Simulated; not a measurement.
# Al4N4, a composed functional: a self-consistent calculation at fixed positions

Program: an electronic-structure code (development build), plane waves with its own PAW datasets. The cell is strained, with displaced atoms. It was generated, and needn't be a real material.

## Input

Lengths are in Å, energies in eV and positions fractional. Keys for the starting density, mixing and convergence are left out.

```yaml
crystal:
  lattice:
    - [4.534328, 2.626702, -0.054788]
    - [-1.57271, 2.732821, 0.026549]
    - [-0.066408, 0.011719, 5.042092]
  atoms:
    - { symbol: Al, position: [0.167233, 0.472366, 0.987582] }
    - { symbol: Al, position: [0.645343, 0.971096, 0.016359] }
    - { symbol: Al, position: [0.374601, 0.022541, 0.482887] }
    - { symbol: Al, position: [0.872782, 0.434831, 0.47755] }
    - { symbol: "N", position: [0.180033, 0.487142, 0.401688] }
    - { symbol: "N", position: [0.694783, 0.008459, 0.397826] }
    - { symbol: "N", position: [0.351392, 0.040848, 0.880003] }
    - { symbol: "N", position: [0.82848, 0.50329, 0.881357] }
kpoints:
  mp_grid: { grid: [4, 6, 4], shift: [0.0, 0.5, 0.5] }
magnetization:
  spin_polarized: false
scf:
  occupations: { method: fermi_dirac }
  lower_state_search: "off"
hamiltonian:
  pseudopotentials: { kind: paw }
  xc: { exchange: rpbe, correlation: lda }
basis:
  ecutwfc: 420
```

## Result

- Free energy: -3791.2173 eV per cell, -473.9022 eV per atom (its zero depends on the PAW datasets)
- Energy extrapolated to zero smearing: -3791.2173 eV per cell
- Valence electrons: 32
- k-points at the start of the run: 48
- Spin: not polarised

Electrons near each atom are the smooth valence density's integral over a sphere (radii in Å: Al 1.40, N 1.02). The spheres may overlap, only waves up to 11 Å⁻¹ are summed, and the values aren't ionic charges.

| Atom | Electrons |
|---|---|
| Al 1 | 3.30 |
| Al 2 | 3.68 |
| Al 3 | 3.57 |
| Al 4 | 4.01 |
| N 5 | 5.28 |
| N 6 | 5.35 |
| N 7 | 5.30 |
| N 8 | 5.14 |

Long-wave Fourier components of the smooth valence density, as its integral over the cell times exp(-iG·r), in electrons:

| h k l | d, Å | Re | Im |
|---|---|---|---|
| 1 0 0 | 5.239 | -0.35 | 0.47 |
| 0 0 1 | 5.041 | -0.64 | 0.47 |
| 1 0 -1 | 3.671 | -0.86 | 0.60 |
| 1 0 1 | 3.595 | -0.63 | -0.35 |
| 0 1 0 | 3.153 | -0.02 | -1.77 |
| 1 1 0 | 2.705 | -7.75 | 1.16 |
| 1 -1 0 | 2.698 | -5.99 | 0.33 |
| 0 1 1 | 2.694 | 0.18 | -0.19 |
| 0 1 -1 | 2.653 | -0.26 | 0.11 |
| 2 0 0 | 2.620 | -7.46 | 1.23 |
| 0 0 2 | 2.520 | 3.16 | 12.3 |
| 1 -1 -1 | 2.404 | -6.73 | -7.68 |
| 1 1 1 | 2.388 | 5.19 | -8.28 |
| 1 1 -1 | 2.380 | -6.92 | -5.97 |

This state isn't known to be the ground state.
